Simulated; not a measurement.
# CeSb, a composed functional: a self-consistent calculation at fixed positions

Program: an electronic-structure code (development build), plane waves with its own PAW datasets. The cell is a known structure type with other elements put in, at an estimated volume. It was generated, and needn't be a real material.

## Input

Lengths are in Å, energies in eV and positions fractional. Keys for the starting density, mixing and convergence are left out.

```yaml
crystal:
  lattice:
    - [0.0, 3.101561, 3.101561]
    - [3.101561, 0.0, 3.101561]
    - [3.101561, 3.101561, 0.0]
  atoms:
    - { symbol: Ce, position: [0.0, 0.0, 0.0] }
    - { symbol: Sb, position: [0.5, 0.5, 0.5] }
kpoints:
  mp_grid: { grid: [5, 5, 5], shift: [0.0, 0.0, 0.0] }
magnetization:
  spin_polarized: false
scf:
  occupations: { method: fermi_dirac }
  lower_state_search: "off"
hamiltonian:
  pseudopotentials: { kind: paw }
  xc: { exchange: { rpw86: 0.53, b88: 0.47 }, correlation: vwn5 }
basis:
  ecutwfc: 420
```

## Result

- Free energy: -13266.1574 eV per cell, -6633.0787 eV per atom (its zero depends on the PAW datasets)
- Energy extrapolated to zero smearing: -13266.0343 eV per cell
- Valence electrons: 27
- k-points at the start of the run: 10
- Spin: not polarised

Electrons near each atom are the smooth valence density's integral over a sphere (radii in Å: Ce 1.40, Sb 1.40). The spheres may overlap, only waves up to 11 Å⁻¹ are summed, and the values aren't ionic charges.

| Atom | Electrons |
|---|---|
| Ce 1 | 9.39 |
| Sb 2 | 13.45 |

Long-wave Fourier components of the smooth valence density, as its integral over the cell times exp(-iG·r), in electrons:

| h k l | d, Å | Re | Im |
|---|---|---|---|
| 0 0 1 | 3.581 | -4.34 | 0.00 |
| 0 1 0 | 3.581 | -4.34 | 0.00 |
| 1 0 0 | 3.581 | -4.34 | 0.00 |
| 1 1 1 | 3.581 | -4.34 | 0.00 |
| 0 1 1 | 3.102 | 14.1 | 0.00 |
| 1 0 1 | 3.102 | 14.1 | 0.00 |
| 1 1 0 | 3.102 | 14.1 | 0.00 |
| 0 1 -1 | 2.193 | 8.70 | 0.00 |
| 1 0 -1 | 2.193 | 8.70 | 0.00 |
| 1 1 2 | 2.193 | 8.70 | 0.00 |
| 1 2 1 | 2.193 | 8.70 | 0.00 |
| 1 -1 0 | 2.193 | 8.70 | 0.00 |
| 2 1 1 | 2.193 | 8.70 | 0.00 |
| 1 1 -1 | 1.870 | -4.17 | 0.00 |

This state isn't known to be the ground state.
